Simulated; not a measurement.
# K2Mn2Te4, PBE: a self-consistent calculation at fixed positions

Program: an electronic-structure code (development build), plane waves with its own PAW datasets. The cell is disordered. It was generated, and needn't be a real material.

## Input

Lengths are in Å, energies in eV and positions fractional. Keys for the starting density, mixing and convergence are left out.

```yaml
crystal:
  lattice:
    - [6.422547, 0.94309, 0.518409]
    - [0.188594, 6.664878, -0.206798]
    - [-1.43678, 0.212878, 6.439068]
  atoms:
    - { symbol: K, position: [0.007881, 0.123419, 0.323104] }
    - { symbol: K, position: [0.374675, 0.804662, 0.828045] }
    - { symbol: Mn, position: [0.904234, 0.739975, 0.978368] }
    - { symbol: Mn, position: [0.448553, 0.343649, 0.092818] }
    - { symbol: Te, position: [0.53962, 0.94153, 0.325278] }
    - { symbol: Te, position: [0.022755, 0.250098, 0.828254] }
    - { symbol: Te, position: [0.179629, 0.600702, 0.37638] }
    - { symbol: Te, position: [0.73848, 0.547878, 0.538234] }
kpoints:
  mp_grid: { grid: [3, 3, 3], shift: [0.0, 0.0, 0.0] }
magnetization:
  spin_polarized: false
scf:
  occupations: { method: fermi_dirac }
  lower_state_search: "off"
hamiltonian:
  pseudopotentials: { kind: paw }
  xc: pbe
basis:
  ecutwfc: 420
```

## Result

- Free energy: -38786.3555 eV per cell, -4848.2944 eV per atom (its zero depends on the PAW datasets)
- Energy extrapolated to zero smearing: -38785.9257 eV per cell
- Valence electrons: 112
- k-points at the start of the run: 14
- Spin: not polarised

Electrons near each atom are the smooth valence density's integral over a sphere (radii in Å: K 1.40, Mn 1.40, Te 1.40). The spheres may overlap, only waves up to 11 Å⁻¹ are summed, and the values aren't ionic charges.

| Atom | Electrons |
|---|---|
| K 1 | 7.87 |
| K 2 | 7.86 |
| Mn 3 | 13.76 |
| Mn 4 | 13.77 |
| Te 5 | 14.03 |
| Te 6 | 14.00 |
| Te 7 | 13.97 |
| Te 8 | 13.96 |

Long-wave Fourier components of the smooth valence density, as its integral over the cell times exp(-iG·r), in electrons:

| h k l | d, Å | Re | Im |
|---|---|---|---|
| 0 1 0 | 6.572 | -12.0 | 7.53 |
| 0 0 1 | 6.542 | 1.71 | -12.5 |
| 1 0 0 | 6.360 | 5.84 | 0.29 |
| 1 1 0 | 5.019 | -12.1 | -3.01 |
| 1 0 -1 | 4.899 | 9.64 | -20.6 |
| 0 1 1 | 4.681 | 7.82 | -12.8 |
| 0 1 -1 | 4.593 | 3.64 | -3.16 |
| 1 0 1 | 4.283 | -2.19 | 10.5 |
| 1 -1 0 | 4.223 | 0.69 | 2.41 |
| 1 1 -1 | 4.170 | -25.9 | 13.9 |
| 1 1 1 | 3.818 | 24.8 | 18.3 |
| 1 -1 -1 | 3.723 | 16.0 | -12.1 |
| 1 -1 1 | 3.396 | 16.8 | -3.63 |
| 0 2 0 | 3.286 | -10.4 | -1.88 |

This state isn't known to be the ground state.
